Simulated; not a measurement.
# In2ZnTe4, HSE06: a self-consistent calculation at fixed positions

Program: an electronic-structure code (development build), plane waves with its own PAW datasets. The cell matches entry 1537378 of the Crystallography Open Database, at 1.024 times its volume per atom.

## Input

Lengths are in Å, energies in eV and positions fractional. Keys for the starting density, mixing and convergence are left out.

```yaml
crystal:
  lattice:
    - [0.0, 6.171014, 0.0]
    - [6.171014, 0.0, 0.0]
    - [3.085507, 3.085507, -6.168998]
  atoms:
    - { symbol: In, position: [0.5, 0.5, 0.0] }
    - { symbol: In, position: [0.75, 0.25, 0.5] }
    - { symbol: Zn, position: [0.0, 0.0, 0.0] }
    - { symbol: Te, position: [0.375, 0.375, 0.75] }
    - { symbol: Te, position: [0.625, 0.125, 0.25] }
    - { symbol: Te, position: [0.875, 0.875, 0.75] }
    - { symbol: Te, position: [0.125, 0.625, 0.25] }
kpoints:
  mp_grid: { grid: [2, 2, 2], shift: [0, 0, 0] }
magnetization:
  spin_polarized: false
scf:
  occupations: { method: fermi_dirac }
hamiltonian:
  pseudopotentials: { kind: paw }
  xc: hse06
basis:
  ecutwfc: 420
```

## Result

The hybrid ran on the mesh above. Its free energy and density were then corrected to a 3×3×3 mesh, by adding the change that a PBE run showed between the two meshes.

- Free energy: -42462.5873 eV per cell, -6066.0839 eV per atom (its zero depends on the PAW datasets)
- Valence electrons: 102
- k-points at the start of the run: 4
- Spin: not polarised

Electrons near each atom are the smooth valence density's integral over a sphere (radii in Å: In 1.40, Zn 1.40, Te 1.40). The spheres may overlap, only waves up to 11 Å⁻¹ are summed, and the values aren't ionic charges.

| Atom | Electrons |
|---|---|
| In 1 | 11.62 |
| In 2 | 11.64 |
| Zn 3 | 11.17 |
| Te 4 | 14.23 |
| Te 5 | 14.23 |
| Te 6 | 14.23 |
| Te 7 | 14.23 |

Long-wave Fourier components of the smooth valence density, as its integral over the cell times exp(-iG·r), in electrons:

| h k l | d, Å | Re | Im |
|---|---|---|---|
| 0 0 1 | 6.169 | 10.8 | 0.00 |
| 0 1 0 | 5.519 | -0.14 | -10.6 |
| 0 1 1 | 5.519 | -0.14 | 10.6 |
| 1 0 0 | 5.519 | -0.14 | 10.6 |
| 1 0 1 | 5.519 | -0.14 | -10.6 |
| 1 1 1 | 4.364 | 9.69 | 0.00 |
| 1 -1 0 | 4.364 | 9.69 | 0.00 |
| 1 1 0 | 3.562 | 26.4 | 43.2 |
| 1 1 2 | 3.562 | 26.4 | -43.2 |
| 1 -1 1 | 3.562 | 26.4 | 43.2 |
| 1 -1 -1 | 3.562 | 26.4 | -43.2 |
| 0 1 2 | 3.422 | 0.67 | -8.19 |
| 0 1 -1 | 3.422 | 0.67 | 8.19 |
| 1 0 2 | 3.422 | 0.67 | 8.19 |

This state isn't known to be the ground state.
